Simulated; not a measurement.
# Ag2SnLi, a composed functional: a self-consistent calculation at fixed positions

Program: an electronic-structure code (development build), plane waves with its own PAW datasets. The cell is strained, with displaced atoms. It was generated, and needn't be a real material.

## Input

Lengths are in Å, energies in eV and positions fractional. Keys for the starting density, mixing and convergence are left out.

```yaml
crystal:
  lattice:
    - [-0.008694, 3.32973, 3.339359]
    - [3.336676, 0.032785, 3.29788]
    - [3.368058, 3.319634, 0.001403]
  atoms:
    - { symbol: Ag, position: [0.257126, 0.238415, 0.260153] }
    - { symbol: Ag, position: [0.73556, 0.761514, 0.743343] }
    - { symbol: Sn, position: [0.515455, 0.478195, 0.510156] }
    - { symbol: Li, position: [0.008832, 0.995833, 0.996915] }
kpoints:
  mp_grid: { grid: [3, 3, 3], shift: [0, 0, 0] }
magnetization:
  spin_polarized: false
scf:
  occupations: { method: fermi_dirac, width: 0.0365 }
hamiltonian:
  pseudopotentials: { kind: paw }
  xc: { preset: r2scan0, exx: 0.075 }
basis:
  ecutwfc: 500
```

## Result

The hybrid ran on the mesh above. Its free energy and density were then corrected to a 5×5×5 mesh, by adding the change that an r2SCAN run showed between the two meshes.

- Free energy: -21452.0089 eV per cell, -5363.0022 eV per atom (its zero depends on the PAW datasets)
- Valence electrons: 55
- k-points at the start of the run: 14
- Spin: not polarised

Electrons near each atom are the smooth valence density's integral over a sphere (radii in Å: Ag 1.40, Sn 1.40, Li 1.40). The spheres may overlap, only waves up to 11 Å⁻¹ are summed, and the values aren't ionic charges.

| Atom | Electrons |
|---|---|
| Ag 1 | 18.09 |
| Ag 2 | 18.10 |
| Sn 3 | 12.30 |
| Li 4 | 2.64 |

Long-wave Fourier components of the smooth valence density, as the integral over the cell of the density times exp(-iG·r), in electrons:

| h k l | d, Å | Re | Im |
|---|---|---|---|
| 1 0 0 | 3.865 | -9.70 | 0.79 |
| 1 1 1 | 3.852 | -6.30 | 0.23 |
| 0 0 1 | 3.849 | -9.25 | 0.68 |
| 0 1 0 | 3.801 | -5.43 | -1.27 |
| 0 1 1 | 3.357 | -16.4 | 1.04 |
| 1 1 0 | 3.317 | -16.3 | -0.33 |
| 1 0 1 | 3.308 | -16.2 | -1.82 |
| 1 0 -1 | 2.374 | 28.6 | 0.36 |
| 1 1 2 | 2.364 | 28.3 | -0.51 |
| 2 1 1 | 2.358 | 28.2 | -0.16 |
| 1 -1 0 | 2.348 | 27.8 | -1.12 |
| 1 2 1 | 2.345 | 28.1 | 0.98 |
| 0 1 -1 | 2.327 | 27.7 | 1.47 |
| 0 1 2 | 2.027 | -3.25 | 0.03 |

This state isn't known to be the ground state.
